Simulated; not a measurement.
# Co2P2Tm, r2SCAN: a self-consistent calculation at fixed positions

Program: an electronic-structure code (development build), plane waves with its own PAW datasets. The cell is a known structure type with other elements put in, then strained and with its atoms displaced. It was generated, and needn't be a real material.

## Input

Lengths are in Å, energies in eV and positions fractional. Keys for the starting density, mixing and convergence are left out.

```yaml
crystal:
  lattice:
    - [-0.122859, 3.917029, 0.019225]
    - [3.882177, -0.122859, -0.040254]
    - [1.928673, 1.873676, -4.571922]
  atoms:
    - { symbol: Co, position: [0.777671, 0.24125, 0.47986] }
    - { symbol: Co, position: [0.2357, 0.753879, 0.518482] }
    - { symbol: P, position: [0.347443, 0.335116, 0.278739] }
    - { symbol: P, position: [0.662391, 0.657292, 0.739229] }
    - { symbol: Tm, position: [0.000101, 0.975997, 0.997783] }
kpoints:
  mp_grid: { grid: [5, 5, 4], shift: [0.0, 0.5, 0.5] }
magnetization:
  spin_polarized: false
scf:
  occupations: { method: gaussian, width: 0.0104 }
  lower_state_search: standard
hamiltonian:
  pseudopotentials: { kind: paw }
  xc: r2scan
basis:
  ecutwfc: 500
```

## Result

- Free energy: -24707.2164 eV per cell, -4941.4433 eV per atom (its zero depends on the PAW datasets)
- Energy extrapolated to zero smearing: -24707.2158 eV per cell
- Valence electrons: 67
- k-points at the start of the run: 50
- Spin: not polarised

Electrons near each atom are the smooth valence density's integral over a sphere (radii in Å: Co 1.39, P 1.39, Tm 1.40). The spheres may overlap, only waves up to 11 Å⁻¹ are summed, and the values aren't ionic charges.

| Atom | Electrons |
|---|---|
| Co 1 | 17.54 |
| Co 2 | 17.53 |
| P 3 | 5.37 |
| P 4 | 5.27 |
| Tm 5 | 21.00 |

Long-wave Fourier components of the smooth valence density, as its integral over the cell times exp(-iG·r), in electrons:

| h k l | d, Å | Re | Im |
|---|---|---|---|
| 0 0 1 | 4.561 | -11.2 | 0.16 |
| 1 0 0 | 3.606 | 18.3 | -0.07 |
| 0 1 1 | 3.594 | 8.84 | 2.90 |
| 1 0 1 | 3.583 | 13.3 | 0.58 |
| 0 1 0 | 3.541 | 15.6 | 2.56 |
| 1 -1 0 | 2.844 | -6.00 | -1.09 |
| 1 1 1 | 2.670 | -6.85 | 2.75 |
| 1 -1 -1 | 2.437 | 34.7 | -3.61 |
| 0 1 2 | 2.417 | 21.1 | 2.46 |
| 1 0 -1 | 2.411 | 9.79 | 0.12 |
| 1 0 2 | 2.390 | 12.4 | 0.25 |
| 1 -1 1 | 2.390 | 35.1 | -2.96 |
| 0 1 -1 | 2.369 | 16.7 | 1.99 |
| 1 1 2 | 2.313 | 34.6 | 1.94 |

This state isn't known to be the ground state.
